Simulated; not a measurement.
# Fe4C4O12, PBE +U: a self-consistent calculation at fixed positions

Program: an electronic-structure code (development build), plane waves with its own PAW datasets. The cell matches entry 9014761 of the Crystallography Open Database, at 0.962 times its volume per atom.

## Input

Lengths are in Å, energies in eV and positions fractional. Keys for the starting density, mixing and convergence are left out.

```yaml
crystal:
  lattice:
    - [2.26437693, -1.3073457, 9.38464035]
    - [-2.26437693, 1.30733583, 4.69232018]
    - [2.26437693, 3.92201735, 0.0]
  atoms:
    - { symbol: Fe, position: [0.0, 0.0, 0.0], spin: 4.0 }
    - { symbol: Fe, position: [0.5, 0.0, 0.5], spin: 4.0 }
    - { symbol: Fe, position: [0.0, 0.5, 0.5], spin: -4.0 }
    - { symbol: Fe, position: [0.5, 0.5, 0.0], spin: -4.0 }
    - { symbol: C, position: [0.25, 0.25, 0.0] }
    - { symbol: C, position: [0.75, 0.25, 0.5] }
    - { symbol: C, position: [0.25, 0.75, 0.5] }
    - { symbol: C, position: [0.75, 0.75, 0.0] }
    - { symbol: O, position: [0.38895, 0.9721, 0.13895] }
    - { symbol: O, position: [0.88895, 0.9721, 0.63895] }
    - { symbol: O, position: [0.11105, 0.5279, 0.13895] }
    - { symbol: O, position: [0.61105, 0.5279, 0.63895] }
    - { symbol: O, position: [0.25, 0.25, 0.7221] }
    - { symbol: O, position: [0.75, 0.25, 0.2221] }
    - { symbol: O, position: [0.11105, 0.0279, 0.36105] }
    - { symbol: O, position: [0.61105, 0.0279, 0.86105] }
    - { symbol: O, position: [0.38895, 0.4721, 0.36105] }
    - { symbol: O, position: [0.88895, 0.4721, 0.86105] }
    - { symbol: O, position: [0.25, 0.75, 0.7779] }
    - { symbol: O, position: [0.75, 0.75, 0.2779] }
kpoints:
  mp_grid: { grid: [3, 5, 4], shift: [0.5, 0.5, 0.0] }
magnetization:
  spin_polarized: true
scf:
  occupations: { method: fermi_dirac, width: 0.0117 }
hamiltonian:
  pseudopotentials: { kind: paw }
  xc: pbe
  hubbard:
    projectors: all-electron-ortho-atomic
    sites:
      - { species: Fe, l: d, u_eff: 4.05 }
      - { species: O, l: p, u_eff: 5.83 }
basis:
  ecutwfc: 420
```

## Result

- Free energy: -25694.7816 eV per cell, -1284.7391 eV per atom (its zero depends on the PAW datasets)
- Energy extrapolated to zero smearing: -25694.7816 eV per cell
- Valence electrons: 152
- k-points at the start of the run: 31
- Spin: collinear
- Total spin moment of the cell: about 0.0 μB

Electrons near each atom are the smooth valence density's integral over a sphere (radii in Å: Fe 1.40, C 1.06, O 0.95). The spheres may overlap, only waves up to 11 Å⁻¹ are summed, and the values aren't ionic charges. The spin moments are the program's own, from other spheres that don't overlap.

| Atom | Electrons | Spin moment, μB |
|---|---|---|
| Fe 1 | 15.84 | 3.41 |
| Fe 2 | 15.84 | 3.41 |
| Fe 3 | 15.84 | -3.41 |
| Fe 4 | 15.84 | -3.41 |
| C 5 | 6.26 | 0.00 |
| C 6 | 6.26 | 0.00 |
| C 7 | 6.26 | 0.00 |
| C 8 | 6.26 | 0.00 |
| O 9 | 6.15 | 0.00 |
| O 10 | 6.15 | 0.00 |
| O 11 | 6.15 | 0.00 |
| O 12 | 6.15 | 0.00 |
| O 13 | 6.15 | 0.00 |
| O 14 | 6.15 | 0.00 |
| O 15 | 6.15 | 0.00 |
| O 16 | 6.15 | 0.00 |
| O 17 | 6.15 | 0.00 |
| O 18 | 6.15 | 0.00 |
| O 19 | 6.15 | 0.00 |
| O 20 | 6.15 | 0.00 |

Long-wave Fourier components of the smooth valence density, as its integral over the cell times exp(-iG·r), in electrons:

| h k l | d, Å | Re | Im |
|---|---|---|---|
| 1 0 -1 | 3.778 | 0.06 | 0.00 |
| 1 0 1 | 3.778 | -0.06 | 0.00 |
| 1 1 -1 | 3.426 | 26.8 | 0.00 |
| 2 0 0 | 3.426 | 26.7 | 0.00 |
| 1 1 1 | 3.426 | 26.8 | 0.00 |
| 3 1 -1 | 2.619 | 59.1 | 0.00 |
| 2 2 0 | 2.619 | 59.1 | 0.00 |
| 3 1 1 | 2.619 | 59.1 | 0.00 |
| 4 2 0 | 2.346 | -11.6 | 0.00 |
| 3 2 -1 | 2.287 | 0.38 | 0.00 |
| 3 2 1 | 2.287 | -0.38 | 0.00 |
| 1 -1 -1 | 2.264 | 24.1 | 0.00 |
| 0 0 2 | 2.264 | 24.2 | 0.00 |
| 1 -1 1 | 2.264 | 24.1 | 0.00 |

This state isn't known to be the ground state.
